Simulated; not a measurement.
# KAlS2O8Mg2Te2, r2SCAN: a self-consistent calculation at fixed positions

Program: an electronic-structure code (development build), plane waves with its own PAW datasets. The cell is a stack of two films. It was generated, and needn't be a real material.

## Input

Lengths are in Å, energies in eV and positions fractional. Keys for the starting density, mixing and convergence are left out.

```yaml
crystal:
  lattice:
    - [4.622516, -0.049072, 0.008152]
    - [-2.353755, 3.9875, 0.064452]
    - [0.028355, 0.275243, 16.005664]
  atoms:
    - { symbol: K, position: [0.615373, 0.851646, 0.209181] }
    - { symbol: Al, position: [0.607065, 0.826522, 0.461214] }
    - { symbol: S, position: [0.980743, 0.516252, 0.315614] }
    - { symbol: S, position: [0.271029, 0.168395, 0.098538] }
    - { symbol: O, position: [0.964971, 0.505044, 0.218062] }
    - { symbol: O, position: [0.305295, 0.171361, 0.195752] }
    - { symbol: O, position: [0.964178, 0.192046, 0.373189] }
    - { symbol: O, position: [0.29074, 0.827216, 0.367381] }
    - { symbol: O, position: [0.644137, 0.483535, 0.371677] }
    - { symbol: O, position: [0.992029, 0.176261, 0.048318] }
    - { symbol: O, position: [0.586118, 0.508782, 0.046071] }
    - { symbol: O, position: [0.314716, 0.867722, 0.050475] }
    - { symbol: Mg, position: [0.276014, 0.246862, 0.568581] }
    - { symbol: Mg, position: [0.597125, 0.941824, 0.803261] }
    - { symbol: Te, position: [0.239284, 0.207208, 0.737934] }
    - { symbol: Te, position: [0.59968, 0.890967, 0.954692] }
kpoints:
  mp_grid: { grid: [5, 5, 2], shift: [0.5, 0.5, 0.0] }
magnetization:
  spin_polarized: false
scf:
  occupations: { method: gaussian, width: 0.0198 }
  lower_state_search: "off"
hamiltonian:
  pseudopotentials: { kind: paw }
  xc: r2scan
basis:
  ecutwfc: 500
```

## Result

- Free energy: -26274.8853 eV per cell, -1642.1803 eV per atom (its zero depends on the PAW datasets)
- Energy extrapolated to zero smearing: -26274.8846 eV per cell
- Valence electrons: 124
- k-points at the start of the run: 26
- Spin: not polarised

Electrons near each atom are the smooth valence density's integral over a sphere (radii in Å: K 1.40, Al 1.40, S 1.32, O 0.95, Mg 1.40, Te 1.40). The spheres may overlap, only waves up to 11 Å⁻¹ are summed, and the values aren't ionic charges.

| Atom | Electrons |
|---|---|
| K 1 | 7.94 |
| Al 2 | 1.80 |
| S 3 | 7.25 |
| S 4 | 7.82 |
| O 5 | 5.76 |
| O 6 | 5.77 |
| O 7 | 5.68 |
| O 8 | 5.72 |
| O 9 | 5.64 |
| O 10 | 5.86 |
| O 11 | 5.71 |
| O 12 | 5.76 |
| Mg 13 | 8.75 |
| Mg 14 | 8.99 |
| Te 15 | 14.25 |
| Te 16 | 14.19 |

Long-wave Fourier components of the smooth valence density, as its integral over the cell times exp(-iG·r), in electrons:

| h k l | d, Å | Re | Im |
|---|---|---|---|
| 0 0 1 | 15.998 | 17.9 | -14.2 |
| 0 0 2 | 7.999 | -6.78 | 2.09 |
| 0 0 3 | 5.333 | 13.5 | -14.3 |
| 1 -1 0 | 4.030 | 10.8 | 13.5 |
| 0 0 4 | 4.000 | 11.9 | -7.96 |
| 0 1 0 | 3.961 | 18.7 | -11.4 |
| 1 0 0 | 3.955 | -16.2 | -11.5 |
| 1 -1 -1 | 3.921 | 0.88 | -0.13 |
| 1 -1 1 | 3.895 | -12.9 | 25.1 |
| 0 1 1 | 3.876 | 22.8 | 26.0 |
| 1 0 1 | 3.858 | -5.76 | 0.50 |
| 1 0 -1 | 3.821 | -19.9 | 19.5 |
| 0 1 -1 | 3.814 | 5.59 | -1.42 |
| 1 -1 -2 | 3.619 | 12.9 | 23.6 |

This state isn't known to be the ground state.
